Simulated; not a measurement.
# Ni3ZnN, a composed functional: a self-consistent calculation at fixed positions

Program: an electronic-structure code (development build), plane waves with its own PAW datasets. The cell is a known structure type with other elements put in, at an estimated volume. It was generated, and needn't be a real material.

## Input

Lengths are in Å, energies in eV and positions fractional. Keys for the starting density, mixing and convergence are left out.

```yaml
crystal:
  lattice:
    - [3.75833741, 0.0, 0.0]
    - [0.0, 3.75833741, 0.0]
    - [0.0, 0.0, 3.75833741]
  atoms:
    - { symbol: Ni, position: [0.0, 0.5, 0.5], spin: 2.0 }
    - { symbol: Ni, position: [0.5, 0.0, 0.5], spin: -2.0 }
    - { symbol: Ni, position: [0.5, 0.5, 0.0], spin: 2.0 }
    - { symbol: Zn, position: [0.0, 0.0, 0.0], spin: 0.0 }
    - { symbol: "N", position: [0.5, 0.5, 0.5], spin: 0.0 }
kpoints:
  mp_grid: { grid: [5, 5, 5], shift: [0, 0, 0] }
magnetization:
  spin_polarized: true
scf:
  occupations: { method: fermi_dirac }
hamiltonian:
  pseudopotentials: { kind: paw }
  xc:
    exchange: hjs_pbesol
    correlation: pbesol
    exx: { coeff: 0.275, omega: 0.167 }
basis:
  ecutwfc: 420
```

## Result

- Free energy: -21115.5569 eV per cell, -4223.1114 eV per atom (its zero depends on the PAW datasets)
- Energy extrapolated to zero smearing: -21115.5455 eV per cell
- Valence electrons: 71
- k-points at the start of the run: 18
- Spin: collinear
- Total spin moment of the cell: about 1.1 μB

Electrons near each atom are the smooth valence density's integral over a sphere (radii in Å: Ni 1.38, Zn 1.40, N 1.02). The spheres may overlap, only waves up to 11 Å⁻¹ are summed, and the values aren't ionic charges. The spin moments are the program's own, from other spheres that don't overlap.

| Atom | Electrons | Spin moment, μB |
|---|---|---|
| Ni 1 | 18.34 | 0.56 |
| Ni 2 | 18.39 | -0.11 |
| Ni 3 | 18.34 | 0.56 |
| Zn 4 | 11.37 | -0.01 |
| N 5 | 5.22 | 0.11 |

Long-wave Fourier components of the smooth valence density, as its integral over the cell times exp(-iG·r), in electrons:

| h k l | d, Å | Re | Im |
|---|---|---|---|
| 0 0 1 | 3.758 | -9.39 | 0.00 |
| 0 1 0 | 3.758 | -9.27 | 0.00 |
| 1 0 0 | 3.758 | -9.39 | 0.00 |
| 0 1 1 | 2.658 | -2.05 | 0.00 |
| 0 1 -1 | 2.658 | -2.05 | 0.00 |
| 1 0 1 | 2.658 | -1.99 | 0.00 |
| 1 0 -1 | 2.658 | -1.99 | 0.00 |
| 1 1 0 | 2.658 | -2.05 | 0.00 |
| 1 -1 0 | 2.658 | -2.05 | 0.00 |
| 1 1 1 | 2.170 | 38.1 | 0.00 |
| 1 1 -1 | 2.170 | 38.1 | 0.00 |
| 1 -1 1 | 2.170 | 38.1 | 0.00 |
| 1 -1 -1 | 2.170 | 38.1 | 0.00 |
| 0 0 2 | 1.879 | 37.9 | 0.00 |

This state isn't known to be the ground state.
